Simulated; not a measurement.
# OCCl4, PBE: a self-consistent calculation at fixed positions

Program: an electronic-structure code (development build), plane waves with its own PAW datasets. The system is an isolated atom, molecule or cluster in a periodic box.

## Input

Lengths are in Å, energies in eV and positions fractional. Keys for the starting density, mixing and convergence are left out.

```yaml
crystal:
  lattice:
    - [10.705651, 0.0, 0.0]
    - [0.0, 10.027886, 0.0]
    - [0.0, 0.0, 11.917593]
  atoms:
    - { symbol: O, position: [0.491641339, 0.609185194, 0.466370464] }
    - { symbol: C, position: [0.500369995, 0.490385181, 0.520295971] }
    - { symbol: Cl, position: [0.477544703, 0.593513427, 0.328845447] }
    - { symbol: Cl, position: [0.517745854, 0.521308608, 0.671154553] }
    - { symbol: Cl, position: [0.366072661, 0.390814806, 0.501343922] }
    - { symbol: Cl, position: [0.633927339, 0.397673166, 0.476868957] }
kpoints:
  mp_grid: { grid: [1, 1, 1], shift: [0.0, 0.0, 0.0] }
magnetization:
  spin_polarized: false
scf:
  occupations: { method: fermi_dirac }
  lower_state_search: "off"
hamiltonian:
  pseudopotentials: { kind: paw }
  xc: pbe
basis:
  ecutwfc: 420
```

## Result

- Free energy: -5134.5549 eV per cell, -855.7592 eV per atom (its zero depends on the PAW datasets)
- Energy extrapolated to zero smearing: -5134.5549 eV per cell
- Valence electrons: 38
- k-points at the start of the run: 1
- Spin: not polarised

Electrons near each atom are the smooth valence density's integral over a sphere (radii in Å: O 0.95, C 1.06, Cl 1.28). The spheres may overlap, only waves up to 11 Å⁻¹ are summed, and the values aren't ionic charges.

| Atom | Electrons |
|---|---|
| O 1 | 5.91 |
| C 2 | 4.55 |
| Cl 3 | 6.44 |
| Cl 4 | 6.26 |
| Cl 5 | 6.36 |
| Cl 6 | 6.34 |

Long-wave Fourier components of the smooth valence density, as the integral over the cell of the density times exp(-iG·r), in electrons:

| h k l | d, Å | Re | Im |
|---|---|---|---|
| 0 0 1 | 11.918 | -29.2 | -1.60 |
| 1 0 0 | 10.706 | -31.5 | -0.48 |
| 0 1 0 | 10.028 | -30.4 | -0.13 |
| 1 0 1 | 7.964 | 22.8 | 1.66 |
| 1 0 -1 | 7.964 | 24.2 | -0.84 |
| 0 1 1 | 7.673 | 25.6 | 2.53 |
| 0 1 -1 | 7.673 | 20.5 | 2.05 |
| 1 1 0 | 7.319 | 25.9 | -2.28 |
| 1 -1 0 | 7.319 | 25.1 | 2.55 |
| 1 1 1 | 6.237 | -20.8 | -0.81 |
| 1 1 -1 | 6.237 | -17.1 | 1.06 |
| 1 -1 1 | 6.237 | -15.3 | 0.46 |
| 1 -1 -1 | 6.237 | -21.8 | -1.31 |
| 0 0 2 | 5.959 | 13.2 | 2.92 |

This state isn't known to be the ground state.
